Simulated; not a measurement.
# U2Rh6, r2SCAN: a self-consistent calculation at fixed positions

Program: an electronic-structure code (development build), plane waves with its own PAW datasets. The cell matches entry 2310891 of the Crystallography Open Database, at 1.007 times its volume per atom.

## Input

Lengths are in Å, energies in eV and positions fractional. Keys for the starting density, mixing and convergence are left out.

```yaml
crystal:
  lattice:
    - [4.00040047, 4.00040047, 0.0]
    - [0.0, 4.00040047, 4.00040047]
    - [4.00040047, 0.0, 4.00040047]
  atoms:
    - { symbol: U, position: [0.0, 0.0, 0.0] }
    - { symbol: U, position: [0.5, 0.5, 0.5] }
    - { symbol: Rh, position: [0.0, 0.5, 0.0] }
    - { symbol: Rh, position: [0.5, 0.0, 0.5] }
    - { symbol: Rh, position: [0.0, 0.0, 0.5] }
    - { symbol: Rh, position: [0.5, 0.5, 0.0] }
    - { symbol: Rh, position: [0.0, 0.5, 0.5] }
    - { symbol: Rh, position: [0.5, 0.0, 0.0] }
kpoints:
  mp_grid: { grid: [4, 4, 4], shift: [0.0, 0.0, 0.0] }
magnetization:
  spin_polarized: true
scf:
  occupations: { method: fermi_dirac }
hamiltonian:
  pseudopotentials: { kind: paw }
  xc: r2scan
basis:
  ecutwfc: 500
```

## Result

- Free energy: -66695.5086 eV per cell, -8336.9386 eV per atom (its zero depends on the PAW datasets)
- Energy extrapolated to zero smearing: -66695.3650 eV per cell
- Valence electrons: 130
- k-points at the start of the run: 8
- Spin: collinear
- Total spin moment of the cell: about 0.5 μB

Electrons near each atom are the smooth valence density's integral over a sphere (radii in Å: U 1.40, Rh 1.40). The spheres may overlap, only waves up to 11 Å⁻¹ are summed, and the values aren't ionic charges. The spin moments are the program's own, from other spheres that don't overlap.

| Atom | Electrons | Spin moment, μB |
|---|---|---|
| U 1 | 11.12 | 0.83 |
| U 2 | 11.12 | 0.83 |
| Rh 3 | 16.47 | -0.24 |
| Rh 4 | 16.47 | -0.24 |
| Rh 5 | 16.47 | -0.24 |
| Rh 6 | 16.47 | -0.24 |
| Rh 7 | 16.47 | -0.24 |
| Rh 8 | 16.47 | -0.24 |

Long-wave Fourier components of the smooth valence density, as the integral over the cell of the density times exp(-iG·r), in electrons:

| h k l | d, Å | Re | Im |
|---|---|---|---|
| 0 1 1 | 4.000 | -10.0 | 0.00 |
| 1 0 1 | 4.000 | -10.0 | 0.00 |
| 1 1 0 | 4.000 | -10.0 | 0.00 |
| 0 1 -1 | 2.829 | -10.7 | 0.00 |
| 1 0 -1 | 2.829 | -10.7 | 0.00 |
| 1 1 2 | 2.829 | -10.7 | 0.00 |
| 1 2 1 | 2.829 | -10.7 | 0.00 |
| 1 -1 0 | 2.829 | -10.7 | 0.00 |
| 2 1 1 | 2.829 | -10.7 | 0.00 |
| 0 0 2 | 2.310 | 54.8 | 0.00 |
| 0 2 0 | 2.310 | 54.8 | 0.00 |
| 2 0 0 | 2.310 | 54.8 | 0.00 |
| 2 2 2 | 2.310 | 54.8 | 0.00 |
| 0 2 2 | 2.000 | 43.6 | 0.00 |

This state isn't known to be the ground state. An open f shell has many self-consistent states, and a run often ends in a higher one.
